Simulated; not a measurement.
# Li4F8Cs4, a composed functional: a self-consistent calculation at fixed positions

Program: an electronic-structure code (development build), plane waves with its own PAW datasets. The cell is a slab in vacuum. It was generated, and needn't be a real material.

## Input

Lengths are in Å, energies in eV and positions fractional. Keys for the starting density, mixing and convergence are left out.

```yaml
crystal:
  lattice:
    - [7.92507, 0.0, 0.0]
    - [0.658518, -10.35134, 0.0]
    - [0.0, 0.0, 19.75774897]
  atoms:
    - { symbol: Li, position: [0.654744, 0.786637, 0.47863849] }
    - { symbol: Li, position: [0.86612, 0.0549, 0.56978905] }
    - { symbol: Li, position: [0.370324, 0.751213, 0.54368663] }
    - { symbol: Li, position: [0.153679, 0.486585, 0.45370757] }
    - { symbol: F, position: [0.768197, 0.931828, 0.5218309] }
    - { symbol: F, position: [0.253596, 0.614367, 0.50348965] }
    - { symbol: Cs, position: [0.935285, 0.208655, 0.43021095] }
    - { symbol: Cs, position: [0.583508, 0.435195, 0.50506319] }
    - { symbol: Cs, position: [0.074201, 0.859693, 0.43519439] }
    - { symbol: Cs, position: [0.439542, 0.105276, 0.51128612] }
    - { symbol: F, position: [0.775135, 0.204421, 0.56467944] }
    - { symbol: F, position: [0.253423, 0.343585, 0.45603422] }
    - { symbol: F, position: [0.587488, 0.686755, 0.56176704] }
    - { symbol: F, position: [0.923019, 0.486089, 0.48906036] }
    - { symbol: F, position: [0.420276, 0.847474, 0.46035346] }
    - { symbol: F, position: [0.103404, 0.061682, 0.53321115] }
kpoints:
  mp_grid: { grid: [3, 2, 1], shift: [0.0, 0.5, 0.0] }
magnetization:
  spin_polarized: false
scf:
  occupations: { method: fermi_dirac, width: 0.0664 }
  lower_state_search: "off"
hamiltonian:
  pseudopotentials: { kind: paw }
  xc: { exchange: r2scan, correlation: pbe }
efield:
  axis: 3
  dipole_correction: true
basis:
  ecutwfc: 500
```

## Result

- Free energy: -30059.2506 eV per cell, -1878.7032 eV per atom (its zero depends on the PAW datasets)
- Energy extrapolated to zero smearing: -30059.2506 eV per cell
- Valence electrons: 104
- k-points at the start of the run: 3
- Spin: not polarised

Electrons near each atom are the smooth valence density's integral over a sphere (radii in Å: Li 1.40, F 0.96, Cs 1.40). The spheres may overlap, only waves up to 11 Å⁻¹ are summed, and the values aren't ionic charges.

| Atom | Electrons |
|---|---|
| Li 1 | 2.95 |
| Li 2 | 4.20 |
| Li 3 | 3.38 |
| Li 4 | 4.31 |
| F 5 | 6.75 |
| F 6 | 6.74 |
| Cs 7 | 6.69 |
| Cs 8 | 6.71 |
| Cs 9 | 6.70 |
| Cs 10 | 6.71 |
| F 11 | 6.76 |
| F 12 | 6.76 |
| F 13 | 6.74 |
| F 14 | 6.71 |
| F 15 | 6.75 |
| F 16 | 6.73 |

Long-wave Fourier components of the smooth valence density, as its integral over the cell times exp(-iG·r), in electrons:

| h k l | d, Å | Re | Im |
|---|---|---|---|
| 0 0 1 | 19.758 | -98.8 | -1.20 |
| 0 1 0 | 10.351 | 6.24 | -1.56 |
| 0 0 2 | 9.879 | 84.7 | 1.55 |
| 0 1 1 | 9.169 | -5.70 | 2.55 |
| 0 1 -1 | 9.169 | -4.86 | -0.47 |
| 1 0 0 | 7.909 | 1.37 | -0.15 |
| 1 0 1 | 7.343 | -7.86 | -4.63 |
| 1 0 -1 | 7.343 | 6.82 | 5.95 |
| 0 1 2 | 7.147 | 3.39 | -3.01 |
| 0 1 -2 | 7.147 | 2.10 | 3.68 |
| 0 0 3 | 6.586 | -64.7 | -0.74 |
| 1 1 0 | 6.486 | 10.2 | -7.99 |
| 1 0 2 | 6.174 | 11.8 | 6.86 |
| 1 0 -2 | 6.174 | -15.0 | -10.9 |

This state isn't known to be the ground state.
